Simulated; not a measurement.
# Rh3LuB, PBE with spin-orbit coupling: a self-consistent calculation at fixed positions

Program: an electronic-structure code (development build), plane waves with its own PAW datasets. The cell is strained, with displaced atoms. It was generated, and needn't be a real material.

## Input

Lengths are in Å, energies in eV and positions fractional. Keys for the starting density, mixing and convergence are left out.

```yaml
crystal:
  lattice:
    - [4.225549, -0.00353, 0.084747]
    - [-0.00353, 4.136889, -0.004819]
    - [0.084747, -0.004819, 4.104577]
  atoms:
    - { symbol: Rh, position: [0.020971, 0.443801, 0.469134], spin: 1, spin_axis: [0.02064, -0.00117, 0.99979] }
    - { symbol: Rh, position: [0.500438, 0.971561, 0.467216], spin: 1, spin_axis: [0.02064, -0.00117, 0.99979] }
    - { symbol: Rh, position: [0.412837, 0.492107, 0.046383], spin: 1, spin_axis: [0.02064, -0.00117, 0.99979] }
    - { symbol: Lu, position: [0.978626, 0.983825, 0.991728] }
    - { symbol: B, position: [0.502443, 0.533272, 0.527872] }
kpoints:
  mp_grid: { grid: [4, 4, 5], shift: [0.0, 0.5, 0.5] }
magnetization:
  noncollinear: true
  spin_orbit: true
scf:
  occupations: { method: cold, width: 0.0129 }
hamiltonian:
  pseudopotentials: { kind: paw_fr }
  xc: pbe
basis:
  ecutwfc: 420
```

## Result

- Free energy: -34121.7527 eV per cell, -6824.3505 eV per atom (its zero depends on the PAW datasets)
- Energy extrapolated to zero smearing: -34121.7527 eV per cell
- Valence electrons: 79
- k-points at the start of the run: 80
- Spin: spinor wavefunctions
- Total spin moment of the cell: about (0.0, 0.0, 0.0) μB

Electrons near each atom are the smooth valence density's integral over a sphere (radii in Å: Rh 1.40, Lu 1.40, B 1.15). The spheres may overlap, only waves up to 11 Å⁻¹ are summed, and the values aren't ionic charges. The spin moments are the program's own, under a smooth weight round each atom that overlaps its neighbours', so an atom can show some of a neighbour's spin and they needn't add up to the total.

| Atom | Electrons | Spin moment (x, y, z), μB |
|---|---|---|
| Rh 1 | 16.60 | -0.01, 0.00, 0.01 |
| Rh 2 | 16.65 | -0.01, 0.00, 0.01 |
| Rh 3 | 16.70 | -0.01, 0.00, 0.01 |
| Lu 4 | 23.05 | 0.00, 0.00, 0.00 |
| B 5 | 3.62 | 0.00, 0.00, 0.00 |

Long-wave Fourier components of the smooth valence density, as its integral over the cell times exp(-iG·r), in electrons:

| h k l | d, Å | Re | Im |
|---|---|---|---|
| 1 0 0 | 4.223 | 6.53 | -5.93 |
| 0 1 0 | 4.137 | 5.47 | -0.40 |
| 0 0 1 | 4.102 | 4.87 | -7.64 |
| 1 0 1 | 3.004 | 7.65 | 1.69 |
| 1 -1 0 | 2.958 | 7.85 | 12.8 |
| 1 1 0 | 2.953 | 5.87 | 5.39 |
| 0 1 -1 | 2.916 | 8.19 | -0.81 |
| 0 1 1 | 2.909 | 6.97 | 6.05 |
| 1 0 -1 | 2.884 | 11.4 | -4.97 |
| 1 -1 1 | 2.434 | 39.4 | 0.65 |
| 1 1 1 | 2.428 | 37.6 | 13.9 |
| 1 1 -1 | 2.367 | 35.5 | 9.27 |
| 1 -1 -1 | 2.365 | 33.9 | -3.13 |
| 2 0 0 | 2.111 | 30.9 | 7.93 |

This state isn't known to be the ground state.
